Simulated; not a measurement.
# Na2Cd8As6, PBE: a self-consistent calculation at fixed positions

Program: an electronic-structure code (development build), plane waves with its own PAW datasets. The cell is strained, with displaced atoms. It was generated, and needn't be a real material.

## Input

Lengths are in Å, energies in eV and positions fractional. Keys for the starting density, mixing and convergence are left out.

```yaml
crystal:
  lattice:
    - [6.468195, 4.169181, 0.017836]
    - [-1.997249, 3.894104, -0.091166]
    - [0.057953, -2.827924, 10.70268]
  atoms:
    - { symbol: Na, position: [0.224999, 0.724047, 0.485796] }
    - { symbol: Na, position: [0.747801, 0.221158, 0.500888] }
    - { symbol: Cd, position: [0.041677, 0.165056, 0.283654] }
    - { symbol: Cd, position: [0.553822, 0.645892, 0.261862] }
    - { symbol: Cd, position: [0.463322, 0.298121, 0.70003] }
    - { symbol: Cd, position: [0.936208, 0.815865, 0.69831] }
    - { symbol: Cd, position: [0.171959, 0.468899, 0.895478] }
    - { symbol: Cd, position: [0.666125, 0.941194, 0.890232] }
    - { symbol: Cd, position: [0.351396, 0.058428, 0.122168] }
    - { symbol: Cd, position: [0.862798, 0.568139, 0.114304] }
    - { symbol: As, position: [0.138591, 0.340726, 0.682956] }
    - { symbol: As, position: [0.62049, 0.818543, 0.65852] }
    - { symbol: As, position: [0.383999, 0.186287, 0.323739] }
    - { symbol: As, position: [0.883305, 0.611808, 0.326591] }
    - { symbol: As, position: [0.990956, 0.944559, 0.984886] }
    - { symbol: As, position: [0.505181, 0.504825, 0.007511] }
kpoints:
  mp_grid: { grid: [3, 4, 2], shift: [0.0, 0.0, 0.5] }
magnetization:
  spin_polarized: false
scf:
  occupations: { method: fermi_dirac }
  lower_state_search: "off"
hamiltonian:
  pseudopotentials: { kind: paw }
  xc: pbe
basis:
  ecutwfc: 420
```

## Result

- Free energy: -98142.3354 eV per cell, -6133.8960 eV per atom (its zero depends on the PAW datasets)
- Energy extrapolated to zero smearing: -98142.3229 eV per cell
- Valence electrons: 268
- k-points at the start of the run: 12
- Spin: not polarised

Electrons near each atom are the smooth valence density's integral over a sphere (radii in Å: Na 1.40, Cd 1.40, As 1.40). The spheres may overlap, only waves up to 11 Å⁻¹ are summed, and the values aren't ionic charges.

| Atom | Electrons |
|---|---|
| Na 1 | 8.27 |
| Na 2 | 8.27 |
| Cd 3 | 19.05 |
| Cd 4 | 18.91 |
| Cd 5 | 18.98 |
| Cd 6 | 18.92 |
| Cd 7 | 19.04 |
| Cd 8 | 18.86 |
| Cd 9 | 19.08 |
| Cd 10 | 18.93 |
| As 11 | 14.44 |
| As 12 | 14.47 |
| As 13 | 14.54 |
| As 14 | 14.65 |
| As 15 | 14.20 |
| As 16 | 14.15 |

Long-wave Fourier components of the smooth valence density, as its integral over the cell times exp(-iG·r), in electrons:

| h k l | d, Å | Re | Im |
|---|---|---|---|
| 0 0 1 | 10.653 | 25.5 | -3.95 |
| 1 0 0 | 7.611 | -0.12 | 3.49 |
| 1 0 -1 | 6.547 | 0.81 | -0.80 |
| 1 0 1 | 5.890 | -2.73 | -1.23 |
| 0 0 2 | 5.326 | -37.9 | -9.62 |
| 1 0 -2 | 4.611 | -0.89 | -8.18 |
| 0 1 -1 | 4.300 | 2.72 | 2.41 |
| 0 1 0 | 4.229 | -6.94 | 3.93 |
| 1 0 2 | 4.152 | 6.26 | 9.81 |
| 1 1 -1 | 3.942 | 64.2 | 4.70 |
| 1 1 0 | 3.808 | -46.6 | 14.4 |
| 2 0 0 | 3.805 | 36.9 | 2.48 |
| 0 1 -2 | 3.784 | -2.10 | 10.8 |
| 2 0 -1 | 3.717 | -34.9 | 11.2 |

This state isn't known to be the ground state.
